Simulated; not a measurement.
# Se2NdRb, PBE0: a self-consistent calculation at fixed positions

Program: an electronic-structure code (development build), plane waves with its own PAW datasets. The cell is strained, with displaced atoms. It was generated, and needn't be a real material.

## Input

Lengths are in Å, energies in eV and positions fractional. Keys for the starting density, mixing and convergence are left out.

```yaml
crystal:
  lattice:
    - [2.168137, 3.687553, -0.00736]
    - [-2.113658, 3.656099, -0.003318]
    - [-0.025536, -2.459136, 7.713672]
  atoms:
    - { symbol: Se, position: [0.270724, 0.180466, 0.70694] }
    - { symbol: Se, position: [0.75689, 0.789328, 0.332409] }
    - { symbol: Nd, position: [0.501829, 0.468193, 0.458464], spin: 3.0 }
    - { symbol: Rb, position: [0.033785, 0.963677, 0.987313] }
kpoints:
  mp_grid: { grid: [3, 3, 1], shift: [0, 0, 0] }
magnetization:
  spin_polarized: true
scf:
  occupations: { method: fermi_dirac, width: 0.0326 }
hamiltonian:
  pseudopotentials: { kind: paw }
  xc: pbe0
basis:
  ecutwfc: 420
```

## Result

The hybrid ran on the mesh above. Its free energy and density were then corrected to a 5×5×3 mesh, by adding the change that a PBE run showed between the two meshes.

- Free energy: -21549.5254 eV per cell, -5387.3814 eV per atom (its zero depends on the PAW datasets)
- Valence electrons: 55
- k-points at the start of the run: 5
- Spin: collinear
- Total spin moment of the cell: about 3.0 μB

Electrons near each atom are the smooth valence density's integral over a sphere (radii in Å: Se 1.40, Nd 1.40, Rb 1.40). The spheres may overlap, only waves up to 11 Å⁻¹ are summed, and the values aren't ionic charges. The spin moments are the program's own, from other spheres that don't overlap.

| Atom | Electrons | Spin moment, μB |
|---|---|---|
| Se 1 | 15.08 | -0.03 |
| Se 2 | 15.41 | -0.02 |
| Nd 3 | 11.58 | 2.95 |
| Rb 4 | 7.48 | 0.00 |

Long-wave Fourier components of the smooth valence density, as its integral over the cell times exp(-iG·r), in electrons:

| h k l | d, Å | Re | Im |
|---|---|---|---|
| 0 0 1 | 7.710 | -15.5 | -0.92 |
| 0 0 2 | 3.855 | -4.67 | 9.42 |
| 1 0 0 | 3.674 | -4.03 | -0.89 |
| 0 1 0 | 3.630 | 5.46 | 0.39 |
| 1 1 -1 | 3.628 | -0.44 | 0.54 |
| 1 0 -1 | 3.547 | -9.60 | -4.35 |
| 0 1 -1 | 3.502 | -10.9 | -4.91 |
| 1 1 0 | 3.497 | -10.5 | 1.31 |
| 1 0 1 | 3.126 | 31.7 | -3.33 |
| 1 1 -2 | 3.104 | 29.9 | 2.21 |
| 0 1 1 | 3.102 | 26.8 | 3.79 |
| 1 0 -2 | 2.905 | 14.0 | 4.26 |
| 0 1 -2 | 2.877 | 6.73 | 5.33 |
| 1 1 1 | 2.872 | 11.8 | -3.87 |

This state isn't known to be the ground state. A hybrid can settle in a wrong state on a partly filled d or f shell, so these values are doubtful.
